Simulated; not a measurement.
# RhF6O2, a composed functional: a self-consistent calculation at fixed positions

Program: an electronic-structure code (development build), plane waves with its own PAW datasets. The cell is a slab in vacuum. It was generated, and needn't be a real material.

## Input

Lengths are in Å, energies in eV and positions fractional. Keys for the starting density, mixing and convergence are left out.

```yaml
crystal:
  lattice:
    - [4.825431, 0.0, 0.0]
    - [-1.19215, -4.66543, 0.0]
    - [0.0, 0.0, 21.41492136]
  atoms:
    - { symbol: Rh, position: [0.000498, 0.8441, 0.6030805] }
    - { symbol: F, position: [0.08471, 0.666808, 0.53137454] }
    - { symbol: F, position: [0.908707, 0.194875, 0.44834408] }
    - { symbol: O, position: [0.550597, 0.344751, 0.49913792] }
    - { symbol: O, position: [0.468823, 0.511735, 0.47654704] }
    - { symbol: F, position: [0.233368, 0.174658, 0.57994171] }
    - { symbol: F, position: [0.779809, 0.679579, 0.39691951] }
    - { symbol: F, position: [0.282988, 0.914523, 0.4217506] }
    - { symbol: F, position: [0.707719, 0.930044, 0.55930753] }
kpoints:
  mp_grid: { grid: [4, 4, 1], shift: [0.0, 0.5, 0.0] }
magnetization:
  spin_polarized: false
scf:
  occupations: { method: fermi_dirac }
  lower_state_search: "off"
hamiltonian:
  pseudopotentials: { kind: paw }
  xc: { exchange: { rpw86: 0.38, rpbe: 0.62 }, correlation: lyp }
efield:
  axis: 3
  dipole_correction: true
basis:
  ecutwfc: 420
```

## Result

- Free energy: -12422.4672 eV per cell, -1380.2741 eV per atom (its zero depends on the PAW datasets)
- Energy extrapolated to zero smearing: -12422.2809 eV per cell
- Valence electrons: 71
- k-points at the start of the run: 8
- Spin: not polarised

Electrons near each atom are the smooth valence density's integral over a sphere (radii in Å: Rh 1.40, F 0.96, O 0.95). The spheres may overlap, only waves up to 11 Å⁻¹ are summed, and the values aren't ionic charges.

| Atom | Electrons |
|---|---|
| Rh 1 | 16.77 |
| F 2 | 6.63 |
| F 3 | 6.36 |
| O 4 | 6.18 |
| O 5 | 6.16 |
| F 6 | 6.72 |
| F 7 | 6.30 |
| F 8 | 6.33 |
| F 9 | 6.67 |

Long-wave Fourier components of the smooth valence density, as its integral over the cell times exp(-iG·r), in electrons:

| h k l | d, Å | Re | Im |
|---|---|---|---|
| 0 0 1 | 21.415 | -62.9 | 6.56 |
| 0 0 2 | 10.707 | 42.0 | -10.3 |
| 0 0 3 | 7.138 | -15.9 | 9.80 |
| 0 0 4 | 5.354 | -6.45 | -5.93 |
| 1 0 0 | 4.675 | 13.5 | 0.55 |
| 0 1 0 | 4.665 | 10.2 | 12.9 |
| 1 0 1 | 4.568 | -7.10 | 7.50 |
| 1 0 -1 | 4.568 | -13.6 | -8.11 |
| 0 1 1 | 4.559 | -10.7 | -3.25 |
| 0 1 -1 | 4.559 | -4.76 | -16.2 |
| 1 0 2 | 4.285 | -2.74 | -12.5 |
| 1 0 -2 | 4.285 | 7.19 | 12.0 |
| 0 0 5 | 4.283 | 19.1 | 0.77 |
| 0 1 2 | 4.277 | 6.44 | -8.48 |

This state isn't known to be the ground state.
